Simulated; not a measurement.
# Ir4, PBE with spin-orbit coupling: a self-consistent calculation at fixed positions

Program: an electronic-structure code (development build), plane waves with its own PAW datasets. The cell is strained, with displaced atoms. It was generated, and needn't be a real material.

## Input

Lengths are in Å, energies in eV and positions fractional. Keys for the starting density, mixing and convergence are left out.

```yaml
crystal:
  lattice:
    - [-1.98589, 0.067448, 2.019272]
    - [2.072422, -3.999104, 1.970908]
    - [1.86005, 3.921629, 2.028328]
  atoms:
    - { symbol: Ir, position: [0.925422, 0.943263, 0.006134] }
    - { symbol: Ir, position: [0.997204, 0.544904, 0.52182] }
    - { symbol: Ir, position: [0.503704, 0.022053, 0.481184] }
    - { symbol: Ir, position: [0.44247, 0.511367, 0.005579] }
kpoints:
  mp_grid: { grid: [6, 4, 4], shift: [0.5, 0.0, 0.5] }
magnetization:
  noncollinear: true
  spin_orbit: true
scf:
  occupations: { method: fermi_dirac }
hamiltonian:
  pseudopotentials: { kind: paw_fr }
  xc: pbe
basis:
  ecutwfc: 420
```

## Result

- Free energy: -47867.1841 eV per cell, -11966.7960 eV per atom (its zero depends on the PAW datasets)
- Energy extrapolated to zero smearing: -47867.1014 eV per cell
- Valence electrons: 68
- k-points at the start of the run: 48
- Spin: spinor wavefunctions, with every site's spin moment under 0.01 μB

Electrons near each atom are the smooth valence density's integral over a sphere (radii in Å: Ir 1.40). The spheres may overlap, only waves up to 11 Å⁻¹ are summed, and the values aren't ionic charges.

| Atom | Electrons |
|---|---|
| Ir 1 | 16.18 |
| Ir 2 | 16.00 |
| Ir 3 | 15.99 |
| Ir 4 | 16.04 |

Long-wave Fourier components of the smooth valence density, as its integral over the cell times exp(-iG·r), in electrons:

| h k l | d, Å | Re | Im |
|---|---|---|---|
| 0 1 0 | 4.636 | -0.42 | 7.50 |
| 0 0 1 | 4.514 | 0.18 | -0.72 |
| 0 1 -1 | 3.956 | -0.68 | 6.54 |
| 1 0 0 | 2.829 | -0.40 | 1.31 |
| 0 1 1 | 2.803 | -1.22 | 0.29 |
| 1 0 1 | 2.444 | -0.29 | 2.47 |
| 1 -1 0 | 2.430 | -0.37 | 0.95 |
| 0 2 -1 | 2.413 | -0.85 | 10.5 |
| 1 1 0 | 2.401 | -2.39 | 11.0 |
| 0 1 -2 | 2.361 | -1.22 | 0.50 |
| 1 -1 1 | 2.356 | 28.6 | 6.30 |
| 1 0 -1 | 2.353 | -0.35 | -1.49 |
| 0 2 0 | 2.318 | 25.5 | -2.13 |
| 0 0 2 | 2.257 | 27.1 | -1.27 |

This state isn't known to be the ground state.
